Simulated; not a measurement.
# Co2S2Tl, a composed functional: a self-consistent calculation at fixed positions

Program: an electronic-structure code (development build), plane waves with its own PAW datasets. The cell is a known structure type with other elements put in, then strained and with its atoms displaced. It was generated, and needn't be a real material.

## Input

Lengths are in Å, energies in eV and positions fractional. Keys for the starting density, mixing and convergence are left out.

```yaml
crystal:
  lattice:
    - [-0.006895, 3.796227, -0.012507]
    - [3.799076, -0.006895, -0.005869]
    - [1.905972, 1.915726, -6.433429]
  atoms:
    - { symbol: Co, position: [0.742071, 0.281018, 0.510355] }
    - { symbol: Co, position: [0.208439, 0.746669, 0.508581] }
    - { symbol: S, position: [0.391625, 0.338897, 0.258707] }
    - { symbol: S, position: [0.652838, 0.613952, 0.68578] }
    - { symbol: Tl, position: [0.021657, 0.995811, 0.997468] }
kpoints:
  mp_grid: { grid: [5, 5, 3], shift: [0.5, 0.5, 0.5] }
magnetization:
  spin_polarized: false
scf:
  occupations: { method: fermi_dirac, width: 0.0201 }
  lower_state_search: "off"
hamiltonian:
  pseudopotentials: { kind: paw }
  xc: { exchange: { slater: 0.4, pbe: 0.6 }, correlation: lda }
basis:
  ecutwfc: 420
```

## Result

- Free energy: -23417.6795 eV per cell, -4683.5359 eV per atom (its zero depends on the PAW datasets)
- Energy extrapolated to zero smearing: -23417.6731 eV per cell
- Valence electrons: 59
- k-points at the start of the run: 38
- Spin: not polarised

Electrons near each atom are the smooth valence density's integral over a sphere (radii in Å: Co 1.39, S 1.32, Tl 1.40). The spheres may overlap, only waves up to 11 Å⁻¹ are summed, and the values aren't ionic charges.

| Atom | Electrons |
|---|---|
| Co 1 | 17.01 |
| Co 2 | 16.86 |
| S 3 | 5.30 |
| S 4 | 5.83 |
| Tl 5 | 11.21 |

Long-wave Fourier components of the smooth valence density, as the integral over the cell of the density times exp(-iG·r), in electrons:

| h k l | d, Å | Re | Im |
|---|---|---|---|
| 0 0 1 | 6.424 | -22.7 | 1.63 |
| 1 0 1 | 3.647 | 1.32 | -1.40 |
| 0 1 1 | 3.646 | 7.51 | -1.36 |
| 0 1 0 | 3.640 | 0.86 | -0.20 |
| 1 0 0 | 3.634 | 6.42 | -0.04 |
| 0 0 2 | 3.212 | 28.3 | -4.73 |
| 1 0 2 | 2.850 | 13.7 | 0.37 |
| 0 1 2 | 2.846 | 7.40 | 3.09 |
| 0 1 -1 | 2.838 | 13.2 | -0.13 |
| 1 0 -1 | 2.832 | 7.85 | -2.80 |
| 1 -1 0 | 2.690 | -13.0 | -7.98 |
| 1 1 1 | 2.680 | -13.0 | 0.02 |
| 1 -1 1 | 2.484 | 26.8 | 3.50 |
| 1 1 2 | 2.480 | 26.4 | -1.98 |

This state isn't known to be the ground state. Spin polarisation was switched off, and a magnetic state may lie much lower.
